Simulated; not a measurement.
# CoO2, PBE with spin-orbit coupling: a self-consistent calculation at fixed positions

Program: an electronic-structure code (development build), plane waves with its own PAW datasets. The cell is a known structure type with other elements put in, then strained and with its atoms displaced. It was generated, and needn't be a real material.

## Input

Lengths are in Å, energies in eV and positions fractional. Keys for the starting density, mixing and convergence are left out.

```yaml
crystal:
  lattice:
    - [2.579346, -0.034751, -0.018271]
    - [-1.319768, 2.214366, -0.000396]
    - [-0.030142, -0.018157, 4.17479]
  atoms:
    - { symbol: Co, position: [0.031191, 0.990755, 0.947919], spin: 3, spin_axis: [0.99988, -0.01347, -0.00708] }
    - { symbol: O, position: [0.25337, 0.674838, 0.235723] }
    - { symbol: O, position: [0.569118, 0.216727, 0.747464] }
kpoints:
  mp_grid: { grid: [8, 8, 4], shift: [0.0, 0.0, 0.5] }
magnetization:
  noncollinear: true
  spin_orbit: true
scf:
  occupations: { method: gaussian, width: 0.0887 }
hamiltonian:
  pseudopotentials: { kind: paw_fr }
  xc: pbe
basis:
  ecutwfc: 420
```

## Result

- Free energy: -6255.7234 eV per cell, -2085.2411 eV per atom (its zero depends on the PAW datasets)
- Energy extrapolated to zero smearing: -6255.7183 eV per cell
- Valence electrons: 29
- k-points at the start of the run: 256
- Spin: spinor wavefunctions, with every site's spin moment under 0.01 μB

Electrons near each atom are the smooth valence density's integral over a sphere (radii in Å: Co 1.39, O 0.95). The spheres may overlap, only waves up to 11 Å⁻¹ are summed, and the values aren't ionic charges.

| Atom | Electrons |
|---|---|
| Co 1 | 20.29 |
| O 2 | 5.67 |
| O 3 | 6.11 |

Long-wave Fourier components of the smooth valence density, as the integral over the cell of the density times exp(-iG·r), in electrons:

| h k l | d, Å | Re | Im |
|---|---|---|---|
| 0 0 1 | 4.174 | 13.8 | 4.52 |
| 1 -1 0 | 2.251 | 5.01 | -3.81 |
| 1 0 0 | 2.198 | 6.95 | -3.95 |
| 0 1 0 | 2.196 | 9.44 | 0.27 |
| 0 0 2 | 2.087 | 1.61 | 5.43 |
| 1 -1 -1 | 1.988 | 3.92 | -5.91 |
| 1 -1 1 | 1.974 | 13.0 | 1.66 |
| 1 0 -1 | 1.958 | 12.3 | -2.39 |
| 0 1 -1 | 1.951 | 3.48 | -4.16 |
| 0 1 1 | 1.937 | 13.8 | 5.67 |
| 1 0 1 | 1.931 | 5.20 | -1.68 |
| 1 -1 -2 | 1.536 | 7.18 | -5.45 |
| 1 0 -2 | 1.526 | 6.93 | -4.50 |
| 1 -1 2 | 1.524 | 9.51 | 3.82 |

This state isn't known to be the ground state.
